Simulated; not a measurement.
# O10Ta4, a composed functional: a self-consistent calculation at fixed positions

Program: an electronic-structure code (development build), plane waves with its own PAW datasets. The cell matches entry 1531068 of the Crystallography Open Database, at 1.023 times its volume per atom.

## Input

Lengths are in Å, energies in eV and positions fractional. Keys for the starting density, mixing and convergence are left out.

```yaml
crystal:
  lattice:
    - [6.26488349, 0.0, 0.0]
    - [0.0, 3.70532035, 0.0]
    - [0.0, 0.0, 7.85402959]
  atoms:
    - { symbol: O, position: [0.319, 0.998, 0.0] }
    - { symbol: O, position: [0.681, 0.002, 0.0] }
    - { symbol: O, position: [0.319, 0.002, 0.5] }
    - { symbol: O, position: [0.681, 0.998, 0.5] }
    - { symbol: O, position: [0.5, 0.5, 0.25] }
    - { symbol: O, position: [0.5, 0.5, 0.75] }
    - { symbol: Ta, position: [0.5, 0.5, 0.0] }
    - { symbol: Ta, position: [0.5, 0.5, 0.5] }
    - { symbol: O, position: [0.0, 0.5, 0.0] }
    - { symbol: O, position: [0.0, 0.5, 0.5] }
    - { symbol: Ta, position: [0.0, 0.0, 0.0] }
    - { symbol: Ta, position: [0.0, 0.0, 0.5] }
    - { symbol: O, position: [0.0, 0.0, 0.25] }
    - { symbol: O, position: [0.0, 0.0, 0.75] }
kpoints:
  mp_grid: { grid: [3, 5, 3], shift: [0.5, 0.5, 0.0] }
magnetization:
  spin_polarized: false
scf:
  occupations: { method: fermi_dirac }
  lower_state_search: "off"
hamiltonian:
  pseudopotentials: { kind: paw }
  xc:
    exchange: { pbe: { weight: 1.0, kappa: 0.823, mu: 0.2344 } }
    correlation: pbesol
basis:
  ecutwfc: 420
```

## Result

- Free energy: -45583.0397 eV per cell, -3255.9314 eV per atom (its zero depends on the PAW datasets)
- Energy extrapolated to zero smearing: -45583.0265 eV per cell
- Valence electrons: 112
- k-points at the start of the run: 12
- Spin: not polarised

Electrons near each atom are the smooth valence density's integral over a sphere (radii in Å: O 0.95, Ta 1.40). The spheres may overlap, only waves up to 11 Å⁻¹ are summed, and the values aren't ionic charges.

| Atom | Electrons |
|---|---|
| O 1 | 5.77 |
| O 2 | 5.77 |
| O 3 | 5.77 |
| O 4 | 5.77 |
| O 5 | 5.74 |
| O 6 | 5.74 |
| Ta 7 | 11.16 |
| Ta 8 | 11.16 |
| O 9 | 5.93 |
| O 10 | 5.93 |
| Ta 11 | 12.34 |
| Ta 12 | 12.34 |
| O 13 | 5.78 |
| O 14 | 5.78 |

Long-wave Fourier components of the smooth valence density, as its integral over the cell times exp(-iG·r), in electrons:

| h k l | d, Å | Re | Im |
|---|---|---|---|
| 1 0 0 | 6.265 | 2.19 | 0.00 |
| 0 0 2 | 3.927 | 42.3 | 0.00 |
| 0 1 0 | 3.705 | 10.6 | 0.00 |
| 1 0 2 | 3.327 | 1.65 | 0.00 |
| 1 0 -2 | 3.327 | 1.65 | 0.00 |
| 1 1 0 | 3.189 | 28.5 | 0.00 |
| 1 -1 0 | 3.189 | 28.5 | 0.00 |
| 2 0 0 | 3.132 | 43.0 | 0.00 |
| 1 1 1 | 2.955 | 0.21 | 0.00 |
| 1 1 -1 | 2.955 | 0.21 | 0.00 |
| 1 -1 1 | 2.955 | -0.21 | 0.00 |
| 1 -1 -1 | 2.955 | -0.21 | 0.00 |
| 0 1 2 | 2.695 | 8.52 | 0.00 |
| 0 1 -2 | 2.695 | 8.52 | 0.00 |

This state isn't known to be the ground state.
